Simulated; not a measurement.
# Y3Ag3Mg3, PBE: a self-consistent calculation at fixed positions

Program: an electronic-structure code (development build), plane waves with its own PAW datasets. The cell is strained, with displaced atoms. It was generated, and needn't be a real material.

## Input

Lengths are in Å, energies in eV and positions fractional. Keys for the starting density, mixing and convergence are left out.

```yaml
crystal:
  lattice:
    - [3.793065, 6.468551, 0.130704]
    - [-3.988146, 6.581181, 0.062821]
    - [0.036666, 0.060351, 4.223482]
  atoms:
    - { symbol: "Y", position: [0.574742, 0.405662, 0.490868] }
    - { symbol: "Y", position: [0.429327, 0.992703, 0.497687] }
    - { symbol: "Y", position: [0.964029, 0.586653, 0.54718] }
    - { symbol: Ag, position: [0.331823, 0.352237, 0.950675] }
    - { symbol: Ag, position: [0.709318, 0.607062, 0.969658] }
    - { symbol: Ag, position: [0.967403, 0.998979, 0.567443] }
    - { symbol: Mg, position: [0.241782, 0.757311, 0.033584] }
    - { symbol: Mg, position: [0.758591, 0.996868, 0.99214] }
    - { symbol: Mg, position: [0.017346, 0.25308, 0.986734] }
kpoints:
  mp_grid: { grid: [3, 3, 4], shift: [0.5, 0.0, 0.0] }
magnetization:
  spin_polarized: false
scf:
  occupations: { method: gaussian, width: 0.0177 }
  lower_state_search: "off"
hamiltonian:
  pseudopotentials: { kind: paw }
  xc: pbe
basis:
  ecutwfc: 420
```

## Result

- Free energy: -40090.2640 eV per cell, -4454.4738 eV per atom (its zero depends on the PAW datasets)
- Energy extrapolated to zero smearing: -40090.2632 eV per cell
- Valence electrons: 120
- k-points at the start of the run: 19
- Spin: not polarised

Electrons near each atom are the smooth valence density's integral over a sphere (radii in Å: Y 1.40, Ag 1.40, Mg 1.40). The spheres may overlap, only waves up to 11 Å⁻¹ are summed, and the values aren't ionic charges.

| Atom | Electrons |
|---|---|
| Y 1 | 8.81 |
| Y 2 | 8.73 |
| Y 3 | 8.91 |
| Ag 4 | 18.17 |
| Ag 5 | 18.27 |
| Ag 6 | 18.17 |
| Mg 7 | 8.92 |
| Mg 8 | 9.14 |
| Mg 9 | 9.04 |

Long-wave Fourier components of the smooth valence density, as its integral over the cell times exp(-iG·r), in electrons:

| h k l | d, Å | Re | Im |
|---|---|---|---|
| 0 1 0 | 6.769 | -3.59 | -2.77 |
| 1 0 0 | 6.594 | 6.63 | 6.48 |
| 1 1 0 | 6.521 | 3.55 | 3.46 |
| 0 0 1 | 4.222 | 18.6 | 14.9 |
| 1 -1 0 | 3.889 | 26.6 | -2.18 |
| 1 2 0 | 3.844 | 27.9 | 10.8 |
| 2 1 0 | 3.747 | 24.0 | -4.64 |
| 1 0 1 | 3.605 | -11.2 | 2.60 |
| 1 1 1 | 3.592 | -14.9 | -3.47 |
| 0 1 -1 | 3.583 | -22.8 | -2.20 |
| 0 1 1 | 3.582 | -17.1 | -2.08 |
| 1 0 -1 | 3.508 | -6.70 | -8.63 |
| 1 1 -1 | 3.497 | -8.76 | -1.83 |
| 0 2 0 | 3.385 | 16.3 | 2.02 |

This state isn't known to be the ground state.
